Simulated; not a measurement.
# Zn2P2Eu, revPBE +U: a self-consistent calculation at fixed positions

Program: an electronic-structure code (development build), plane waves with its own PAW datasets. The cell is a known structure type with other elements put in, at an estimated volume. It was generated, and needn't be a real material.

## Input

Lengths are in Å, energies in eV and positions fractional. Keys for the starting density, mixing and convergence are left out.

```yaml
crystal:
  lattice:
    - [2.117928, 3.668357, 0.0]
    - [-2.117928, 3.668357, 0.0]
    - [0.0, 0.0, 7.079707]
  atoms:
    - { symbol: Zn, position: [0.3333, 0.3334, 0.634] }
    - { symbol: Zn, position: [0.6667, 0.6666, 0.366] }
    - { symbol: P, position: [0.3333, 0.3334, 0.2589] }
    - { symbol: P, position: [0.6667, 0.6666, 0.7411] }
    - { symbol: Eu, position: [0.0, 0.0, 0.0] }
kpoints:
  mp_grid: { grid: [5, 5, 3], shift: [0.0, 0.0, 0.0] }
magnetization:
  spin_polarized: false
scf:
  occupations: { method: fermi_dirac }
hamiltonian:
  pseudopotentials: { kind: paw }
  xc: revpbe
  hubbard:
    projectors: all-electron-ortho-atomic
    sites: [{ species: Eu, l: f, u_eff: 7.35 }]
basis:
  ecutwfc: 420
```

## Result

- Free energy: -16930.7218 eV per cell, -3386.1444 eV per atom (its zero depends on the PAW datasets)
- Energy extrapolated to zero smearing: -16930.6678 eV per cell
- Valence electrons: 51
- k-points at the start of the run: 38 (the crystal's symmetry wasn't imposed)
- Spin: not polarised

Electrons near each atom are the smooth valence density's integral over a sphere (radii in Å: Zn 1.40, P 1.39, Eu 1.40). The spheres may overlap, only waves up to 11 Å⁻¹ are summed, and the values aren't ionic charges.

| Atom | Electrons |
|---|---|
| Zn 1 | 11.15 |
| Zn 2 | 11.15 |
| P 3 | 4.51 |
| P 4 | 4.51 |
| Eu 5 | 14.55 |

Eigenvalues of the Hubbard occupation matrices (for one spin):

- Eu 5 4f: 0.00 0.01 0.01 0.11 1.00 1.00 1.00

Long-wave Fourier components of the smooth valence density, as its integral over the cell times exp(-iG·r), in electrons:

| h k l | d, Å | Re | Im |
|---|---|---|---|
| 0 0 1 | 7.080 | -0.34 | 0.00 |
| 0 1 0 | 3.668 | -0.71 | 0.00 |
| 1 0 0 | 3.668 | -0.70 | 0.00 |
| 1 1 0 | 3.668 | -0.70 | 0.00 |
| 0 0 2 | 3.540 | 3.87 | 0.00 |
| 0 1 1 | 3.257 | 23.8 | 0.00 |
| 0 1 -1 | 3.257 | 8.47 | 0.00 |
| 1 0 1 | 3.257 | 23.8 | 0.00 |
| 1 0 -1 | 3.257 | 8.46 | 0.00 |
| 1 1 1 | 3.257 | 8.46 | 0.00 |
| 1 1 -1 | 3.257 | 23.8 | 0.00 |
| 0 1 2 | 2.547 | -2.84 | 0.00 |
| 0 1 -2 | 2.547 | 23.0 | 0.00 |
| 1 0 2 | 2.547 | -2.84 | 0.00 |

This state isn't known to be the ground state.
